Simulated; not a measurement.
# ReAgF6Sr2, PBE +U: a self-consistent calculation at fixed positions

Program: an electronic-structure code (development build), plane waves with its own PAW datasets. The cell is a known structure type with other elements put in, at an estimated volume. It was generated, and needn't be a real material.

## Input

Lengths are in Å, energies in eV and positions fractional. Keys for the starting density, mixing and convergence are left out.

```yaml
crystal:
  lattice:
    - [0.0, 5.866406, 0.0]
    - [5.866406, 0.0, 0.0]
    - [2.933203, 2.933203, -4.188272]
  atoms:
    - { symbol: Re, position: [0.5, 0.5, 0.0] }
    - { symbol: Ag, position: [0.0, 0.0, 0.0] }
    - { symbol: F, position: [0.2277, 0.2861, 0.0] }
    - { symbol: F, position: [0.2861, 0.7723, 0.0] }
    - { symbol: F, position: [0.7723, 0.7139, 0.0] }
    - { symbol: F, position: [0.7139, 0.2277, 0.0] }
    - { symbol: F, position: [0.2571, 0.2571, 0.4858] }
    - { symbol: F, position: [0.7429, 0.7429, 0.5142] }
    - { symbol: Sr, position: [0.75, 0.25, 0.5] }
    - { symbol: Sr, position: [0.25, 0.75, 0.5] }
kpoints:
  mp_grid: { grid: [4, 4, 4], shift: [0.0, 0.0, 0.0] }
magnetization:
  spin_polarized: true
  magnetic_field: -11.43
scf:
  occupations: { method: fermi_dirac }
hamiltonian:
  pseudopotentials: { kind: paw }
  xc: pbe
  hubbard:
    projectors: all-electron-ortho-atomic
    sites: [{ species: Re, l: d, u_eff: 3.01 }]
basis:
  ecutwfc: 420
```

## Result

- Free energy: -30395.4022 eV per cell, -3039.5402 eV per atom (its zero depends on the PAW datasets)
- Energy extrapolated to zero smearing: -30395.3688 eV per cell
- Valence electrons: 96
- k-points at the start of the run: 36 (the crystal's symmetry wasn't imposed)
- Spin: collinear
- Total spin moment of the cell: about -1.0 μB

Electrons near each atom are the smooth valence density's integral over a sphere (radii in Å: Re 1.40, Ag 1.40, F 0.96, Sr 1.40). The spheres may overlap, only waves up to 11 Å⁻¹ are summed, and the values aren't ionic charges. The spin moments are the program's own, from other spheres that don't overlap.

| Atom | Electrons | Spin moment, μB |
|---|---|---|
| Re 1 | 14.19 | -0.49 |
| Ag 2 | 18.43 | 0.00 |
| F 3 | 6.77 | -0.01 |
| F 4 | 6.77 | -0.01 |
| F 5 | 6.77 | -0.01 |
| F 6 | 6.77 | -0.01 |
| F 7 | 6.76 | -0.01 |
| F 8 | 6.76 | -0.01 |
| Sr 9 | 7.93 | 0.00 |
| Sr 10 | 7.93 | 0.00 |

Eigenvalues of the Hubbard occupation matrices (spin up; spin down):

- Re 1 5d: 0.10 0.20 0.20 0.97 0.97; 0.22 0.22 0.98 0.98 0.98

Long-wave Fourier components of the smooth valence density, as its integral over the cell times exp(-iG·r), in electrons:

| h k l | d, Å | Re | Im |
|---|---|---|---|
| 0 1 0 | 4.805 | 2.73 | 0.00 |
| 0 1 1 | 4.805 | 2.74 | 0.00 |
| 1 0 0 | 4.805 | 2.74 | 0.00 |
| 1 0 1 | 4.805 | 2.68 | 0.00 |
| 0 0 1 | 4.188 | 26.0 | 0.00 |
| 1 1 1 | 4.148 | 25.1 | 0.00 |
| 1 -1 0 | 4.148 | 25.1 | 0.00 |
| 1 1 0 | 2.947 | 18.2 | 0.00 |
| 1 1 2 | 2.947 | 18.4 | 0.00 |
| 1 -1 1 | 2.947 | 18.4 | 0.00 |
| 1 -1 -1 | 2.947 | 18.2 | 0.00 |
| 0 2 1 | 2.933 | 20.2 | 0.00 |
| 2 0 1 | 2.933 | 20.4 | 0.00 |
| 0 1 2 | 2.521 | 4.78 | 0.00 |

This state isn't known to be the ground state.
